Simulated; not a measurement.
# Mn2YO3, PBE: a self-consistent calculation at fixed positions

Program: an electronic-structure code (development build), plane waves with its own PAW datasets. The cell is a known structure type with other elements put in, at an estimated volume. It was generated, and needn't be a real material.

## Input

Lengths are in Å, energies in eV and positions fractional. Keys for the starting density, mixing and convergence are left out.

```yaml
crystal:
  lattice:
    - [2.774302, 4.80523, 0.0]
    - [-2.774302, 4.80523, 0.0]
    - [0.0, 0.0, 3.731047]
  atoms:
    - { symbol: Mn, position: [0.3333, 0.3334, 0.5] }
    - { symbol: Mn, position: [0.6666, 0.6667, 0.5] }
    - { symbol: "Y", position: [0.0, 0.0, 0.0] }
    - { symbol: O, position: [0.5, 0.5, 0.0] }
    - { symbol: O, position: [0.5, 0.0, 0.0] }
    - { symbol: O, position: [0.0, 0.5, 0.0] }
kpoints:
  mp_grid: { grid: [4, 4, 5], shift: [0.0, 0.0, 0.5] }
magnetization:
  spin_polarized: false
scf:
  occupations: { method: fermi_dirac }
  lower_state_search: "off"
hamiltonian:
  pseudopotentials: { kind: paw }
  xc: pbe
basis:
  ecutwfc: 420
```

## Result

- Free energy: -13342.4414 eV per cell, -2223.7402 eV per atom (its zero depends on the PAW datasets)
- Energy extrapolated to zero smearing: -13342.1756 eV per cell
- Valence electrons: 59
- k-points at the start of the run: 21
- Spin: not polarised

Electrons near each atom are the smooth valence density's integral over a sphere (radii in Å: Mn 1.40, Y 1.40, O 0.95). The spheres may overlap, only waves up to 11 Å⁻¹ are summed, and the values aren't ionic charges.

| Atom | Electrons |
|---|---|
| Mn 1 | 13.75 |
| Mn 2 | 13.75 |
| Y 3 | 8.56 |
| O 4 | 5.42 |
| O 5 | 5.42 |
| O 6 | 5.42 |

Long-wave Fourier components of the smooth valence density, as its integral over the cell times exp(-iG·r), in electrons:

| h k l | d, Å | Re | Im |
|---|---|---|---|
| 0 1 0 | 4.805 | -10.4 | 0.00 |
| 1 0 0 | 4.805 | -10.4 | 0.00 |
| 1 1 0 | 4.805 | -10.4 | 0.00 |
| 0 0 1 | 3.731 | -1.73 | 0.00 |
| 0 1 1 | 2.947 | 10.9 | 0.00 |
| 0 1 -1 | 2.947 | 10.9 | 0.00 |
| 1 0 1 | 2.947 | 10.9 | 0.00 |
| 1 0 -1 | 2.947 | 10.9 | 0.00 |
| 1 1 1 | 2.947 | 10.9 | 0.00 |
| 1 1 -1 | 2.947 | 10.9 | 0.00 |
| 1 -1 0 | 2.774 | 20.1 | 0.01 |
| 1 2 0 | 2.774 | 20.1 | -0.01 |
| 2 1 0 | 2.774 | 20.1 | 0.01 |
| 0 2 0 | 2.403 | 6.10 | 0.01 |

This state isn't known to be the ground state.
